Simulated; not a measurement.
# Ir2Si3Ce, a composed functional: a self-consistent calculation at fixed positions

Program: an electronic-structure code (development build), plane waves with its own PAW datasets. The cell is a known structure type with other elements put in, then strained and with its atoms displaced. It was generated, and needn't be a real material.

## Input

Lengths are in Å, energies in eV and positions fractional. Keys for the starting density, mixing and convergence are left out.

```yaml
crystal:
  lattice:
    - [-0.043219, 4.155363, 0.000997]
    - [4.175266, -0.043219, -0.026425]
    - [2.101576, 2.054731, -5.727143]
  atoms:
    - { symbol: Ir, position: [0.748696, 0.255266, 0.497843] }
    - { symbol: Ir, position: [0.253861, 0.747932, 0.497751] }
    - { symbol: Si, position: [0.997944, 0.99583, 0.000501] }
    - { symbol: Si, position: [0.149699, 0.133799, 0.707169] }
    - { symbol: Si, position: [0.852417, 0.84736, 0.293987] }
    - { symbol: Ce, position: [0.494141, 0.505543, 0.99079] }
kpoints:
  mp_grid: { grid: [5, 5, 3], shift: [0.5, 0.0, 0.5] }
magnetization:
  spin_polarized: false
scf:
  occupations: { method: gaussian, width: 0.0125 }
  lower_state_search: "off"
hamiltonian:
  pseudopotentials: { kind: paw }
  xc: { exchange: { slater: 0.6, b88: 0.4 }, correlation: lyp }
basis:
  ecutwfc: 420
```

## Result

- Free energy: -31706.5466 eV per cell, -5284.4244 eV per atom (its zero depends on the PAW datasets)
- Energy extrapolated to zero smearing: -31706.5463 eV per cell
- Valence electrons: 58
- k-points at the start of the run: 38
- Spin: not polarised

Electrons near each atom are the smooth valence density's integral over a sphere (radii in Å: Ir 1.40, Si 1.40, Ce 1.40). The spheres may overlap, only waves up to 11 Å⁻¹ are summed, and the values aren't ionic charges.

| Atom | Electrons |
|---|---|
| Ir 1 | 16.21 |
| Ir 2 | 16.21 |
| Si 3 | 5.02 |
| Si 4 | 4.76 |
| Si 5 | 4.81 |
| Ce 6 | 9.34 |

Long-wave Fourier components of the smooth valence density, as its integral over the cell times exp(-iG·r), in electrons:

| h k l | d, Å | Re | Im |
|---|---|---|---|
| 0 0 1 | 5.714 | -18.8 | 0.11 |
| 0 1 1 | 3.937 | -1.64 | 0.03 |
| 0 1 0 | 3.905 | -2.64 | 0.44 |
| 1 0 0 | 3.905 | -2.58 | -0.24 |
| 1 0 1 | 3.904 | -1.67 | -0.63 |
| 1 -1 0 | 2.976 | -11.9 | 0.10 |
| 1 1 1 | 2.915 | -11.8 | 0.50 |
| 0 0 2 | 2.857 | 22.3 | 1.02 |
| 0 1 2 | 2.832 | -5.24 | -0.40 |
| 1 0 -1 | 2.808 | -4.41 | 0.09 |
| 1 0 2 | 2.807 | -4.94 | -0.60 |
| 0 1 -1 | 2.796 | -4.20 | 0.29 |
| 1 -1 -1 | 2.649 | 21.4 | -0.12 |
| 1 -1 1 | 2.630 | 21.2 | 0.74 |

This state isn't known to be the ground state.
